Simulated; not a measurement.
# La4O4I4, r2SCAN: a self-consistent calculation at fixed positions

Program: an electronic-structure code (development build), plane waves with its own PAW datasets. The cell is strained, with displaced atoms. It was generated, and needn't be a real material.

## Input

Lengths are in Å, energies in eV and positions fractional. Keys for the starting density, mixing and convergence are left out.

```yaml
crystal:
  lattice:
    - [8.291396, -0.04453, 0.249181]
    - [-0.022265, 4.330286, -0.032557]
    - [0.274376, -0.071698, 9.295266]
  atoms:
    - { symbol: La, position: [0.994872, 0.440205, 0.132277] }
    - { symbol: La, position: [0.503876, 0.553716, 0.128216] }
    - { symbol: La, position: [0.236557, 0.055268, 0.862901] }
    - { symbol: La, position: [0.745912, 0.965069, 0.850157] }
    - { symbol: O, position: [0.989165, 0.954923, 0.999482] }
    - { symbol: O, position: [0.498449, 0.059951, 0.007346] }
    - { symbol: O, position: [0.255615, 0.516601, 0.011949] }
    - { symbol: O, position: [0.762044, 0.493114, 0.009695] }
    - { symbol: I, position: [0.009085, 0.511803, 0.623793] }
    - { symbol: I, position: [0.522842, 0.532556, 0.654299] }
    - { symbol: I, position: [0.254405, 0.072201, 0.358784] }
    - { symbol: I, position: [0.784211, 0.051899, 0.351653] }
kpoints:
  mp_grid: { grid: [2, 4, 2], shift: [0.0, 0.0, 0.5] }
magnetization:
  spin_polarized: false
scf:
  occupations: { method: fermi_dirac, width: 0.0556 }
  lower_state_search: "off"
hamiltonian:
  pseudopotentials: { kind: paw }
  xc: r2scan
basis:
  ecutwfc: 500
```

## Result

- Free energy: -57469.1537 eV per cell, -4789.0961 eV per atom (its zero depends on the PAW datasets)
- Energy extrapolated to zero smearing: -57469.1537 eV per cell
- Valence electrons: 136
- k-points at the start of the run: 8
- Spin: not polarised

Electrons near each atom are the smooth valence density's integral over a sphere (radii in Å: La 1.40, O 0.95, I 1.40). The spheres may overlap, only waves up to 11 Å⁻¹ are summed, and the values aren't ionic charges.

| Atom | Electrons |
|---|---|
| La 1 | 8.20 |
| La 2 | 8.16 |
| La 3 | 8.08 |
| La 4 | 8.06 |
| O 5 | 5.68 |
| O 6 | 5.66 |
| O 7 | 5.68 |
| O 8 | 5.69 |
| I 9 | 15.11 |
| I 10 | 15.13 |
| I 11 | 15.13 |
| I 12 | 15.16 |

Long-wave Fourier components of the smooth valence density, as the integral over the cell of the density times exp(-iG·r), in electrons:

| h k l | d, Å | Re | Im |
|---|---|---|---|
| 0 0 1 | 9.282 | 8.49 | -0.99 |
| 1 0 0 | 8.280 | 3.84 | 1.88 |
| 1 0 1 | 6.370 | -4.74 | -3.18 |
| 1 0 -1 | 6.004 | -2.24 | 3.73 |
| 0 0 2 | 4.641 | 6.78 | -2.30 |
| 0 1 0 | 4.330 | -2.01 | -7.45 |
| 1 0 2 | 4.155 | 5.77 | -0.22 |
| 2 0 0 | 4.140 | 0.70 | 1.80 |
| 1 0 -2 | 3.950 | 1.88 | -4.33 |
| 0 1 -1 | 3.946 | 10.5 | 22.7 |
| 0 1 1 | 3.902 | -9.46 | -16.9 |
| 2 0 1 | 3.867 | 9.56 | 21.0 |
| 1 -1 0 | 3.852 | 6.39 | 2.53 |
| 1 1 0 | 3.821 | -2.14 | -3.45 |

This state isn't known to be the ground state.
